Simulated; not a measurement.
# CZn, r2SCAN: a self-consistent calculation at fixed positions

Program: an electronic-structure code (development build), plane waves with its own PAW datasets. The cell is a known structure type with other elements put in, at an estimated volume. It was generated, and needn't be a real material.

## Input

Lengths are in Å, energies in eV and positions fractional. Keys for the starting density, mixing and convergence are left out.

```yaml
crystal:
  lattice:
    - [2.740297, 0.0, 0.0]
    - [0.0, 2.740297, 0.0]
    - [0.0, 0.0, 2.740297]
  atoms:
    - { symbol: C, position: [0.0, 0.0, 0.0] }
    - { symbol: Zn, position: [0.5, 0.5, 0.5] }
kpoints:
  mp_grid: { grid: [7, 7, 7], shift: [0.0, 0.0, 0.0] }
magnetization:
  spin_polarized: false
scf:
  occupations: { method: cold, width: 0.0239 }
  lower_state_search: "off"
hamiltonian:
  pseudopotentials: { kind: paw }
  xc: r2scan
basis:
  ecutwfc: 500
```

## Result

- Free energy: -3573.4895 eV per cell, -1786.7447 eV per atom (its zero depends on the PAW datasets)
- Energy extrapolated to zero smearing: -3573.4894 eV per cell
- Valence electrons: 16
- k-points at the start of the run: 20
- Spin: not polarised

Electrons near each atom are the smooth valence density's integral over a sphere (radii in Å: C 1.06, Zn 1.40). The spheres may overlap, only waves up to 11 Å⁻¹ are summed, and the values aren't ionic charges.

| Atom | Electrons |
|---|---|
| C 1 | 3.46 |
| Zn 2 | 11.46 |

Long-wave Fourier components of the smooth valence density, as its integral over the cell times exp(-iG·r), in electrons:

| h k l | d, Å | Re | Im |
|---|---|---|---|
| 0 0 1 | 2.740 | -5.92 | 0.00 |
| 0 1 0 | 2.740 | -5.92 | 0.00 |
| 1 0 0 | 2.740 | -5.92 | 0.00 |
| 0 1 1 | 1.938 | 7.26 | 0.00 |
| 0 1 -1 | 1.938 | 7.26 | 0.00 |
| 1 0 1 | 1.938 | 7.26 | 0.00 |
| 1 0 -1 | 1.938 | 7.26 | 0.00 |
| 1 1 0 | 1.938 | 7.26 | 0.00 |
| 1 -1 0 | 1.938 | 7.26 | 0.00 |
| 1 1 1 | 1.582 | -4.71 | 0.00 |
| 1 1 -1 | 1.582 | -4.71 | 0.00 |
| 1 -1 1 | 1.582 | -4.71 | 0.00 |
| 1 -1 -1 | 1.582 | -4.71 | 0.00 |
| 0 0 2 | 1.370 | 4.66 | 0.00 |

This state isn't known to be the ground state.
